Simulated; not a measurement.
# Cu2Se4, PBE with spin-orbit coupling: a self-consistent calculation at fixed positions

Program: an electronic-structure code (development build), plane waves with its own PAW datasets. The cell is a known structure type with other elements put in, at an estimated volume. It was generated, and needn't be a real material.

## Input

Lengths are in Å, energies in eV and positions fractional. Keys for the starting density, mixing and convergence are left out.

```yaml
crystal:
  lattice:
    - [1.63854608, 2.83803976, 0.0]
    - [-1.63854608, 2.83803976, 0.0]
    - [0.0, 0.0, 12.74436097]
  atoms:
    - { symbol: Cu, position: [0.3333, 0.3334, 0.25], spin: 1, spin_axis: [0.0, 0.0, 1.0] }
    - { symbol: Cu, position: [0.6666, 0.6667, 0.75], spin: 1, spin_axis: [0.0, 0.0, 1.0] }
    - { symbol: Se, position: [0.3333, 0.3334, 0.623] }
    - { symbol: Se, position: [0.6666, 0.6667, 0.123] }
    - { symbol: Se, position: [0.3333, 0.3334, 0.877] }
    - { symbol: Se, position: [0.6667, 0.6667, 0.377] }
kpoints:
  mp_grid: { grid: [6, 6, 2], shift: [0.0, 0.0, 0.5] }
magnetization:
  noncollinear: true
  spin_orbit: true
scf:
  occupations: { method: cold, width: 0.1593 }
hamiltonian:
  pseudopotentials: { kind: paw_fr }
  xc: pbe
basis:
  ecutwfc: 420
```

## Result

- Free energy: -35126.8529 eV per cell, -5854.4755 eV per atom (its zero depends on the PAW datasets)
- Energy extrapolated to zero smearing: -35126.8528 eV per cell
- Valence electrons: 102
- k-points at the start of the run: 72
- Spin: spinor wavefunctions, with every site's spin moment under 0.01 μB

Electrons near each atom are the smooth valence density's integral over a sphere (radii in Å: Cu 1.40, Se 1.40). The spheres may overlap, only waves up to 11 Å⁻¹ are summed, and the values aren't ionic charges.

| Atom | Electrons |
|---|---|
| Cu 1 | 18.68 |
| Cu 2 | 18.68 |
| Se 3 | 14.84 |
| Se 4 | 14.84 |
| Se 5 | 14.84 |
| Se 6 | 14.84 |

Long-wave Fourier components of the smooth valence density, as its integral over the cell times exp(-iG·r), in electrons:

| h k l | d, Å | Re | Im |
|---|---|---|---|
| 0 0 2 | 6.372 | -34.0 | 0.00 |
| 0 0 4 | 3.186 | -15.1 | 0.00 |
| 0 1 0 | 2.838 | -35.0 | 0.01 |
| 1 0 0 | 2.838 | -35.0 | -0.01 |
| 1 1 0 | 2.838 | -34.9 | 0.00 |
| 0 1 1 | 2.770 | 0.59 | 0.00 |
| 0 1 -1 | 2.770 | -0.59 | 0.00 |
| 1 0 1 | 2.770 | 0.59 | -0.01 |
| 1 0 -1 | 2.770 | -0.60 | 0.00 |
| 1 1 1 | 2.770 | -0.58 | 0.00 |
| 1 1 -1 | 2.770 | 0.59 | -0.01 |
| 0 1 2 | 2.592 | 13.0 | 0.00 |
| 0 1 -2 | 2.592 | 13.0 | 0.00 |
| 1 0 2 | 2.592 | 13.0 | 0.01 |

This state isn't known to be the ground state.
